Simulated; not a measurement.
# Hg2O2OsP2, PBE: a self-consistent calculation at fixed positions

Program: an electronic-structure code (development build), plane waves with its own PAW datasets. The cell is a known structure type with other elements put in, then strained and with its atoms displaced. It was generated, and needn't be a real material.

## Input

Lengths are in Å, energies in eV and positions fractional. Keys for the starting density, mixing and convergence are left out.

```yaml
crystal:
  lattice:
    - [2.630146, 4.465085, 0.058083]
    - [-2.659222, 4.481872, -0.010537]
    - [0.101606, 0.040645, 7.814386]
  atoms:
    - { symbol: Hg, position: [0.653527, 0.682329, 0.702697] }
    - { symbol: Hg, position: [0.337322, 0.334502, 0.300364] }
    - { symbol: O, position: [0.661018, 0.678152, 0.443768] }
    - { symbol: O, position: [0.333271, 0.326197, 0.556587] }
    - { symbol: Os, position: [0.004487, 0.984042, 0.997573] }
    - { symbol: P, position: [0.664975, 0.667062, 0.250394] }
    - { symbol: P, position: [0.326515, 0.339202, 0.748803] }
kpoints:
  mp_grid: { grid: [4, 4, 3], shift: [0.0, 0.0, 0.5] }
magnetization:
  spin_polarized: false
scf:
  occupations: { method: fermi_dirac }
  lower_state_search: "off"
hamiltonian:
  pseudopotentials: { kind: paw }
  xc: pbe
basis:
  ecutwfc: 420
```

## Result

- Free energy: -41645.7219 eV per cell, -5949.3888 eV per atom (its zero depends on the PAW datasets)
- Energy extrapolated to zero smearing: -41645.5505 eV per cell
- Valence electrons: 78
- k-points at the start of the run: 26
- Spin: not polarised

Electrons near each atom are the smooth valence density's integral over a sphere (radii in Å: Hg 1.40, O 0.95, Os 1.40, P 1.39). The spheres may overlap, only waves up to 11 Å⁻¹ are summed, and the values aren't ionic charges.

| Atom | Electrons |
|---|---|
| Hg 1 | 18.55 |
| Hg 2 | 18.56 |
| O 3 | 5.89 |
| O 4 | 5.91 |
| Os 5 | 14.09 |
| P 6 | 5.41 |
| P 7 | 5.46 |

Long-wave Fourier components of the smooth valence density, as its integral over the cell times exp(-iG·r), in electrons:

| h k l | d, Å | Re | Im |
|---|---|---|---|
| 0 0 1 | 7.812 | -7.23 | 0.34 |
| 0 1 0 | 4.566 | -10.4 | 2.15 |
| 1 0 0 | 4.539 | -13.6 | -1.02 |
| 1 1 0 | 4.473 | -12.1 | 1.21 |
| 1 0 1 | 3.973 | 4.66 | -0.25 |
| 0 1 -1 | 3.971 | 37.5 | -0.24 |
| 0 1 1 | 3.913 | 1.74 | 2.44 |
| 0 0 2 | 3.906 | -10.7 | 0.77 |
| 1 1 1 | 3.900 | 37.9 | -0.03 |
| 1 0 -1 | 3.878 | 37.1 | 0.53 |
| 1 1 -1 | 3.864 | 3.18 | 1.00 |
| 1 0 2 | 3.002 | 25.3 | 0.17 |
| 0 1 -2 | 2.993 | 9.50 | 0.67 |
| 1 1 2 | 2.958 | 9.30 | 1.03 |

This state isn't known to be the ground state.
